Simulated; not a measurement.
# Ag8Se4, PBE with spin-orbit coupling: a self-consistent calculation at fixed positions

Program: an electronic-structure code (development build), plane waves with its own PAW datasets. The cell is strained, with displaced atoms. It was generated, and needn't be a real material.

## Input

Lengths are in Å, energies in eV and positions fractional. Keys for the starting density, mixing and convergence are left out.

```yaml
crystal:
  lattice:
    - [7.041321, -0.216929, -0.088916]
    - [-0.241545, 7.493411, 0.214134]
    - [-0.054611, 0.118115, 4.204248]
  atoms:
    - { symbol: Ag, position: [0.390314, 0.000387, 0.001337] }
    - { symbol: Ag, position: [0.616226, 0.004184, 0.496959] }
    - { symbol: Ag, position: [0.38922, 0.507182, 0.98787] }
    - { symbol: Ag, position: [0.617927, 0.486957, 0.511003] }
    - { symbol: Ag, position: [0.131314, 0.207026, 0.034518] }
    - { symbol: Ag, position: [0.877232, 0.767255, 0.491392] }
    - { symbol: Ag, position: [0.120524, 0.792089, 0.998509] }
    - { symbol: Ag, position: [0.887672, 0.228183, 0.488904] }
    - { symbol: Se, position: [0.298587, 0.270347, 0.509435] }
    - { symbol: Se, position: [0.692367, 0.738883, 0.020031] }
    - { symbol: Se, position: [0.299832, 0.721255, 0.475165] }
    - { symbol: Se, position: [0.710784, 0.279404, 0.991159] }
kpoints:
  mp_grid: { grid: [3, 3, 4], shift: [0.5, 0.0, 0.5] }
magnetization:
  noncollinear: true
  spin_orbit: true
scf:
  occupations: { method: fermi_dirac, width: 0.0457 }
hamiltonian:
  pseudopotentials: { kind: paw_fr }
  xc: pbe
basis:
  ecutwfc: 420
```

## Result

- Free energy: -82615.9437 eV per cell, -6884.6620 eV per atom (its zero depends on the PAW datasets)
- Energy extrapolated to zero smearing: -82615.9335 eV per cell
- Valence electrons: 216
- k-points at the start of the run: 18
- Spin: spinor wavefunctions, with every site's spin moment under 0.01 μB

Electrons near each atom are the smooth valence density's integral over a sphere (radii in Å: Ag 1.40, Se 1.40). The spheres may overlap, only waves up to 11 Å⁻¹ are summed, and the values aren't ionic charges.

| Atom | Electrons |
|---|---|
| Ag 1 | 18.30 |
| Ag 2 | 18.20 |
| Ag 3 | 18.20 |
| Ag 4 | 18.25 |
| Ag 5 | 18.37 |
| Ag 6 | 18.30 |
| Ag 7 | 18.34 |
| Ag 8 | 18.33 |
| Se 9 | 15.21 |
| Se 10 | 15.17 |
| Se 11 | 15.13 |
| Se 12 | 15.16 |

Long-wave Fourier components of the smooth valence density, as the integral over the cell of the density times exp(-iG·r), in electrons:

| h k l | d, Å | Re | Im |
|---|---|---|---|
| 0 1 0 | 7.474 | 5.41 | -0.96 |
| 1 0 0 | 7.029 | -20.2 | -0.19 |
| 1 -1 0 | 5.286 | 10.8 | -2.06 |
| 1 1 0 | 4.969 | 11.1 | -3.52 |
| 0 0 1 | 4.198 | -0.24 | -5.38 |
| 0 1 1 | 3.750 | 6.11 | -0.51 |
| 0 2 0 | 3.737 | -42.2 | 0.78 |
| 1 0 -1 | 3.641 | -0.72 | -26.4 |
| 0 1 -1 | 3.577 | 3.04 | 5.91 |
| 1 0 1 | 3.568 | -3.05 | -33.7 |
| 2 0 0 | 3.515 | -28.7 | -0.17 |
| 1 -2 0 | 3.388 | -58.0 | 0.09 |
| 1 -1 -1 | 3.382 | -1.47 | -11.3 |
| 2 -1 0 | 3.259 | 5.96 | -5.84 |

This state isn't known to be the ground state.
